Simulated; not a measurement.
# Pt4Br8, r2SCAN with spin-orbit coupling: a self-consistent calculation at fixed positions

Program: an electronic-structure code (development build), plane waves with its own PAW datasets. The cell is a known structure type with other elements put in, at an estimated volume. It was generated, and needn't be a real material.

## Input

Lengths are in Å, energies in eV and positions fractional. Keys for the starting density, mixing and convergence are left out.

```yaml
crystal:
  lattice:
    - [9.020471, 0.0, 0.0]
    - [0.0, 7.688269, 0.0]
    - [0.0, 0.0, 4.542635]
  atoms:
    - { symbol: Pt, position: [0.087, 0.265, 0.25] }
    - { symbol: Pt, position: [0.913, 0.735, 0.75] }
    - { symbol: Pt, position: [0.587, 0.235, 0.75] }
    - { symbol: Pt, position: [0.413, 0.765, 0.25] }
    - { symbol: Br, position: [0.07, 0.86, 0.25] }
    - { symbol: Br, position: [0.93, 0.14, 0.75] }
    - { symbol: Br, position: [0.57, 0.64, 0.75] }
    - { symbol: Br, position: [0.43, 0.36, 0.25] }
    - { symbol: Br, position: [0.83, 0.48, 0.25] }
    - { symbol: Br, position: [0.17, 0.52, 0.75] }
    - { symbol: Br, position: [0.33, 0.02, 0.75] }
    - { symbol: Br, position: [0.67, 0.98, 0.25] }
kpoints:
  mp_grid: { grid: [2, 3, 4], shift: [0.5, 0.5, 0.5] }
magnetization:
  noncollinear: true
  spin_orbit: true
scf:
  occupations: { method: fermi_dirac }
hamiltonian:
  pseudopotentials: { kind: paw_fr }
  xc: r2scan
basis:
  ecutwfc: 500
```

## Result

- Free energy: -72356.2358 eV per cell, -6029.6863 eV per atom (its zero depends on the PAW datasets)
- Energy extrapolated to zero smearing: -72355.9096 eV per cell
- Valence electrons: 128
- k-points at the start of the run: 4
- Spin: spinor wavefunctions, with every site's spin moment under 0.01 μB

Electrons near each atom are the smooth valence density's integral over a sphere (radii in Å: Pt 1.40, Br 1.40). The spheres may overlap, only waves up to 11 Å⁻¹ are summed, and the values aren't ionic charges.

| Atom | Electrons |
|---|---|
| Pt 1 | 16.42 |
| Pt 2 | 16.42 |
| Pt 3 | 16.42 |
| Pt 4 | 16.42 |
| Br 5 | 5.94 |
| Br 6 | 5.94 |
| Br 7 | 5.94 |
| Br 8 | 5.94 |
| Br 9 | 5.93 |
| Br 10 | 5.93 |
| Br 11 | 5.93 |
| Br 12 | 5.93 |

Long-wave Fourier components of the smooth valence density, as its integral over the cell times exp(-iG·r), in electrons:

| h k l | d, Å | Re | Im |
|---|---|---|---|
| 1 1 0 | 5.851 | -2.90 | 0.00 |
| 1 -1 0 | 5.851 | -2.90 | 0.00 |
| 2 0 0 | 4.510 | 27.9 | 0.00 |
| 1 0 1 | 4.057 | -20.0 | 0.00 |
| 1 0 -1 | 4.057 | 20.0 | 0.00 |
| 2 1 0 | 3.890 | -34.8 | 0.00 |
| 2 -1 0 | 3.890 | 34.8 | 0.00 |
| 0 2 0 | 3.844 | -38.2 | 0.00 |
| 1 1 1 | 3.588 | -32.8 | 0.00 |
| 1 1 -1 | 3.588 | 32.8 | 0.00 |
| 1 -1 1 | 3.588 | 32.8 | 0.00 |
| 1 -1 -1 | 3.588 | -32.8 | 0.00 |
| 1 2 0 | 3.536 | 7.59 | 0.00 |
| 1 -2 0 | 3.536 | -7.59 | 0.00 |

A later search on this cell and these settings reached a state 50 meV per atom lower, so the state above isn't the ground state.
